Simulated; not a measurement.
# AgZn, r2SCAN: a self-consistent calculation at fixed positions

Program: an electronic-structure code (development build), plane waves with its own PAW datasets. The cell is a known structure type with other elements put in, at an estimated volume. It was generated, and needn't be a real material.

## Input

Lengths are in Å, energies in eV and positions fractional. Keys for the starting density, mixing and convergence are left out.

```yaml
crystal:
  lattice:
    - [3.124408, 0.0, 0.0]
    - [0.0, 3.124408, 0.0]
    - [0.0, 0.0, 3.124408]
  atoms:
    - { symbol: Ag, position: [0.0, 0.0, 0.0] }
    - { symbol: Zn, position: [0.5, 0.5, 0.5] }
kpoints:
  mp_grid: { grid: [6, 6, 6], shift: [0.5, 0.5, 0.5] }
magnetization:
  spin_polarized: false
scf:
  occupations: { method: fermi_dirac }
  lower_state_search: "off"
hamiltonian:
  pseudopotentials: { kind: paw }
  xc: r2scan
basis:
  ecutwfc: 500
```

## Result

- Free energy: -10929.7510 eV per cell, -5464.8755 eV per atom (its zero depends on the PAW datasets)
- Energy extrapolated to zero smearing: -10929.7459 eV per cell
- Valence electrons: 31
- k-points at the start of the run: 10
- Spin: not polarised

Electrons near each atom are the smooth valence density's integral over a sphere (radii in Å: Ag 1.40, Zn 1.40). The spheres may overlap, only waves up to 11 Å⁻¹ are summed, and the values aren't ionic charges.

| Atom | Electrons |
|---|---|
| Ag 1 | 18.13 |
| Zn 2 | 11.34 |

Long-wave Fourier components of the smooth valence density, as its integral over the cell times exp(-iG·r), in electrons:

| h k l | d, Å | Re | Im |
|---|---|---|---|
| 0 0 1 | 3.124 | 4.37 | 0.00 |
| 0 1 0 | 3.124 | 4.37 | 0.00 |
| 1 0 0 | 3.124 | 4.37 | 0.00 |
| 0 1 1 | 2.209 | 16.3 | 0.00 |
| 0 1 -1 | 2.209 | 16.3 | 0.00 |
| 1 0 1 | 2.209 | 16.3 | 0.00 |
| 1 0 -1 | 2.209 | 16.3 | 0.00 |
| 1 1 0 | 2.209 | 16.3 | 0.00 |
| 1 -1 0 | 2.209 | 16.3 | 0.00 |
| 1 1 1 | 1.804 | 1.31 | 0.00 |
| 1 1 -1 | 1.804 | 1.31 | 0.00 |
| 1 -1 1 | 1.804 | 1.31 | 0.00 |
| 1 -1 -1 | 1.804 | 1.31 | 0.00 |
| 0 0 2 | 1.562 | 10.6 | 0.00 |

This state isn't known to be the ground state.
